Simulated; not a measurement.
# HoFe5, PBE: a self-consistent calculation at fixed positions

Program: an electronic-structure code (development build), plane waves with its own PAW datasets. The cell is a known structure type with other elements put in, then strained and with its atoms displaced. It was generated, and needn't be a real material.

## Input

Lengths are in Å, energies in eV and positions fractional. Keys for the starting density, mixing and convergence are left out.

```yaml
crystal:
  lattice:
    - [2.511181, 4.364567, 0.01159]
    - [-2.527978, 4.374265, 0.020015]
    - [-0.006598, 0.014288, 3.947702]
  atoms:
    - { symbol: Ho, position: [0.029766, 0.011362, 0.993082] }
    - { symbol: Fe, position: [0.578254, 0.467209, 0.471971] }
    - { symbol: Fe, position: [0.516095, 0.973912, 0.478719] }
    - { symbol: Fe, position: [0.089611, 0.436139, 0.444187] }
    - { symbol: Fe, position: [0.328171, 0.345431, 0.977218] }
    - { symbol: Fe, position: [0.665402, 0.64785, 0.056095] }
kpoints:
  mp_grid: { grid: [4, 4, 5], shift: [0.0, 0.0, 0.0] }
magnetization:
  spin_polarized: false
scf:
  occupations: { method: fermi_dirac }
  lower_state_search: "off"
hamiltonian:
  pseudopotentials: { kind: paw }
  xc: pbe
basis:
  ecutwfc: 420
```

## Result

- Free energy: -33717.0440 eV per cell, -5619.5073 eV per atom (its zero depends on the PAW datasets)
- Energy extrapolated to zero smearing: -33716.5613 eV per cell
- Valence electrons: 101
- k-points at the start of the run: 42
- Spin: not polarised

Electrons near each atom are the smooth valence density's integral over a sphere (radii in Å: Ho 1.40, Fe 1.40). The spheres may overlap, only waves up to 11 Å⁻¹ are summed, and the values aren't ionic charges.

| Atom | Electrons |
|---|---|
| Ho 1 | 19.04 |
| Fe 2 | 16.19 |
| Fe 3 | 16.00 |
| Fe 4 | 16.18 |
| Fe 5 | 16.05 |
| Fe 6 | 16.25 |

Long-wave Fourier components of the smooth valence density, as its integral over the cell times exp(-iG·r), in electrons:

| h k l | d, Å | Re | Im |
|---|---|---|---|
| 0 1 0 | 4.373 | -11.4 | -7.39 |
| 1 1 0 | 4.369 | -9.21 | -7.23 |
| 1 0 0 | 4.358 | -10.8 | -2.85 |
| 0 0 1 | 3.948 | 3.05 | -10.5 |
| 1 1 1 | 2.940 | 9.68 | 3.65 |
| 0 1 1 | 2.940 | 13.1 | 8.95 |
| 1 0 1 | 2.927 | 18.3 | -2.14 |
| 1 0 -1 | 2.925 | 10.5 | -5.68 |
| 0 1 -1 | 2.921 | 7.40 | -3.16 |
| 1 1 -1 | 2.919 | 19.4 | -5.89 |
| 1 2 0 | 2.526 | 21.0 | -1.57 |
| 1 -1 0 | 2.520 | 24.2 | 3.18 |
| 2 1 0 | 2.518 | 26.3 | 9.75 |
| 0 2 0 | 2.186 | 27.6 | 11.3 |

This state isn't known to be the ground state.
